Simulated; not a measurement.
# HoSb, a composed functional: a self-consistent calculation at fixed positions

Program: an electronic-structure code (development build), plane waves with its own PAW datasets. The cell is a known structure type with other elements put in, at an estimated volume. It was generated, and needn't be a real material.

## Input

Lengths are in Å, energies in eV and positions fractional. Keys for the starting density, mixing and convergence are left out.

```yaml
crystal:
  lattice:
    - [0.0, 3.054241, 3.054241]
    - [3.054241, 0.0, 3.054241]
    - [3.054241, 3.054241, 0.0]
  atoms:
    - { symbol: Ho, position: [0.5, 0.5, 0.5] }
    - { symbol: Sb, position: [0.0, 0.0, 0.0] }
kpoints:
  mp_grid: { grid: [5, 5, 5], shift: [0.0, 0.0, 0.0] }
magnetization:
  spin_polarized: false
scf:
  occupations: { method: fermi_dirac, width: 0.0328 }
  lower_state_search: "off"
hamiltonian:
  pseudopotentials: { kind: paw }
  xc: { exchange: slater, correlation: none }
basis:
  ecutwfc: 420
```

## Result

- Free energy: -17117.6506 eV per cell, -8558.8253 eV per atom (its zero depends on the PAW datasets)
- Energy extrapolated to zero smearing: -17117.5715 eV per cell
- Valence electrons: 36
- k-points at the start of the run: 10
- Spin: not polarised

Electrons near each atom are the smooth valence density's integral over a sphere (radii in Å: Ho 1.40, Sb 1.40). The spheres may overlap, only waves up to 11 Å⁻¹ are summed, and the values aren't ionic charges.

| Atom | Electrons |
|---|---|
| Ho 1 | 18.92 |
| Sb 2 | 13.27 |

Long-wave Fourier components of the smooth valence density, as its integral over the cell times exp(-iG·r), in electrons:

| h k l | d, Å | Re | Im |
|---|---|---|---|
| 0 0 1 | 3.527 | -4.85 | 0.00 |
| 0 1 0 | 3.527 | -4.85 | 0.00 |
| 1 0 0 | 3.527 | -4.85 | 0.00 |
| 1 1 1 | 3.527 | -4.85 | 0.00 |
| 0 1 1 | 3.054 | 22.7 | 0.00 |
| 1 0 1 | 3.054 | 22.7 | 0.00 |
| 1 1 0 | 3.054 | 22.7 | 0.00 |
| 0 1 -1 | 2.160 | 16.6 | 0.00 |
| 1 0 -1 | 2.160 | 16.6 | 0.00 |
| 1 1 2 | 2.160 | 16.6 | 0.00 |
| 1 2 1 | 2.160 | 16.6 | 0.00 |
| 1 -1 0 | 2.160 | 16.6 | 0.00 |
| 2 1 1 | 2.160 | 16.6 | 0.00 |
| 0 1 2 | 1.842 | -3.25 | 0.00 |

This state isn't known to be the ground state.
